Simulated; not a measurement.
# Ga2H2Ba2Ge2, r2SCAN: a self-consistent calculation at fixed positions

Program: an electronic-structure code (development build), plane waves with its own PAW datasets. The cell is a crystal's, with a point defect. It was generated, and needn't be a real material. It carries a charge of +1 e.

## Input

Lengths are in Å, energies in eV and positions fractional. Keys for the starting density, mixing and convergence are left out.

```yaml
crystal:
  lattice:
    - [6.487622, 3.816341, 0.139387]
    - [-2.222517, 3.920224, -0.04175]
    - [0.109049, 0.004914, 5.423671]
  atoms:
    - { symbol: Ga, position: [0.329745, 0.991775, 0.547194] }
    - { symbol: H, position: [0.831085, 0.503943, 0.549229] }
    - { symbol: Ba, position: [0.006429, 0.006676, 0.001244] }
    - { symbol: Ba, position: [0.484684, 0.484348, 0.993003] }
    - { symbol: Ge, position: [0.160381, 0.498211, 0.435566] }
    - { symbol: Ge, position: [0.665896, 0.016248, 0.450518] }
    - { symbol: H, position: [0.33048, 0.012594, 0.879017] }
    - { symbol: Ga, position: [0.830623, 0.500087, 0.876276] }
kpoints:
  mp_grid: { grid: [3, 4, 4], shift: [0.0, 0.5, 0.0] }
magnetization:
  spin_polarized: false
scf:
  occupations: { method: fermi_dirac, width: 0.0864 }
  lower_state_search: "off"
hamiltonian:
  pseudopotentials: { kind: paw }
  xc: r2scan
total_charge: 1
basis:
  ecutwfc: 500
```

## Result

- Free energy: -28154.0520 eV per cell, -3519.2565 eV per atom (its zero depends on the PAW datasets)
- Energy extrapolated to zero smearing: -28154.0194 eV per cell
- Valence electrons: 75
- k-points at the start of the run: 24
- Spin: not polarised

Electrons near each atom are the smooth valence density's integral over a sphere (radii in Å: Ga 1.40, H 0.66, Ba 1.40, Ge 1.40). The spheres may overlap, only waves up to 11 Å⁻¹ are summed, and the values aren't ionic charges.

| Atom | Electrons |
|---|---|
| Ga 1 | 12.01 |
| H 2 | 0.55 |
| Ba 3 | 7.43 |
| Ba 4 | 7.38 |
| Ge 5 | 12.69 |
| Ge 6 | 12.55 |
| H 7 | 0.67 |
| Ga 8 | 12.11 |

Long-wave Fourier components of the smooth valence density, as the integral over the cell of the density times exp(-iG·r), in electrons:

| h k l | d, Å | Re | Im |
|---|---|---|---|
| 1 0 0 | 7.522 | 0.52 | -0.92 |
| 0 0 1 | 5.420 | -12.2 | 3.89 |
| 0 1 0 | 4.505 | -0.04 | -1.63 |
| 1 0 1 | 4.476 | 3.63 | 14.3 |
| 1 0 -1 | 4.323 | 12.1 | 12.2 |
| 1 1 0 | 3.893 | -11.0 | 0.25 |
| 1 -1 0 | 3.837 | -13.4 | -0.89 |
| 2 0 0 | 3.761 | -12.2 | -0.19 |
| 0 1 -1 | 3.497 | -14.9 | 2.89 |
| 0 1 1 | 3.433 | -15.7 | -2.93 |
| 1 -1 1 | 3.185 | 34.0 | -14.6 |
| 1 1 1 | 3.166 | 31.7 | -14.8 |
| 1 1 -1 | 3.158 | 2.07 | -12.3 |
| 2 0 1 | 3.144 | 2.54 | 12.8 |

This state isn't known to be the ground state.
